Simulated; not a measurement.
# Lu, RPBE: a self-consistent calculation at fixed positions

Program: an electronic-structure code (development build), plane waves with its own PAW datasets. The system is an isolated atom, molecule or cluster in a periodic box.

## Input

Lengths are in Å, energies in eV and positions fractional. Keys for the starting density, mixing and convergence are left out.

```yaml
crystal:
  lattice:
    - [8.49871, 0.0, 0.0]
    - [0.0, 11.279592, 0.0]
    - [0.0, 0.0, 8.58142]
  atoms:
    - { symbol: Lu, position: [0.46909, 0.248181, 0.284509] }
kpoints:
  mp_grid: { grid: [1, 1, 1], shift: [0.0, 0.0, 0.0] }
magnetization:
  spin_polarized: false
scf:
  occupations: { method: fermi_dirac }
  lower_state_search: "off"
hamiltonian:
  pseudopotentials: { kind: paw }
  xc: rpbe
basis:
  ecutwfc: 420
```

## Result

- Free energy: -14740.9620 eV per cell, -14740.9620 eV per atom (its zero depends on the PAW datasets)
- Energy extrapolated to zero smearing: -14740.8120 eV per cell
- Valence electrons: 25
- k-points at the start of the run: 1
- Spin: not polarised

Electrons near each atom are the smooth valence density's integral over a sphere (radii in Å: Lu 1.40). The spheres may overlap, only waves up to 11 Å⁻¹ are summed, and the values aren't ionic charges.

| Atom | Electrons |
|---|---|
| Lu 1 | 22.68 |

Long-wave Fourier components of the smooth valence density, as its integral over the cell times exp(-iG·r), in electrons:

| h k l | d, Å | Re | Im |
|---|---|---|---|
| 0 1 0 | 11.280 | 0.28 | -24.1 |
| 0 0 1 | 8.581 | -5.03 | -22.8 |
| 1 0 0 | 8.499 | -22.9 | -4.51 |
| 0 1 1 | 6.830 | -22.2 | 4.62 |
| 0 1 -1 | 6.830 | 22.0 | 5.12 |
| 1 1 0 | 6.788 | -4.62 | 22.1 |
| 1 -1 0 | 6.788 | 4.11 | -22.2 |
| 1 0 1 | 6.038 | 0.50 | 22.1 |
| 1 0 -1 | 6.038 | 8.82 | -20.2 |
| 0 2 0 | 5.640 | -21.8 | -0.50 |
| 1 1 1 | 5.324 | 21.4 | -0.24 |
| 1 1 -1 | 5.324 | -19.6 | -8.79 |
| 1 -1 1 | 5.324 | -21.4 | 0.73 |
| 1 -1 -1 | 5.324 | 19.8 | 8.35 |

This state isn't known to be the ground state.
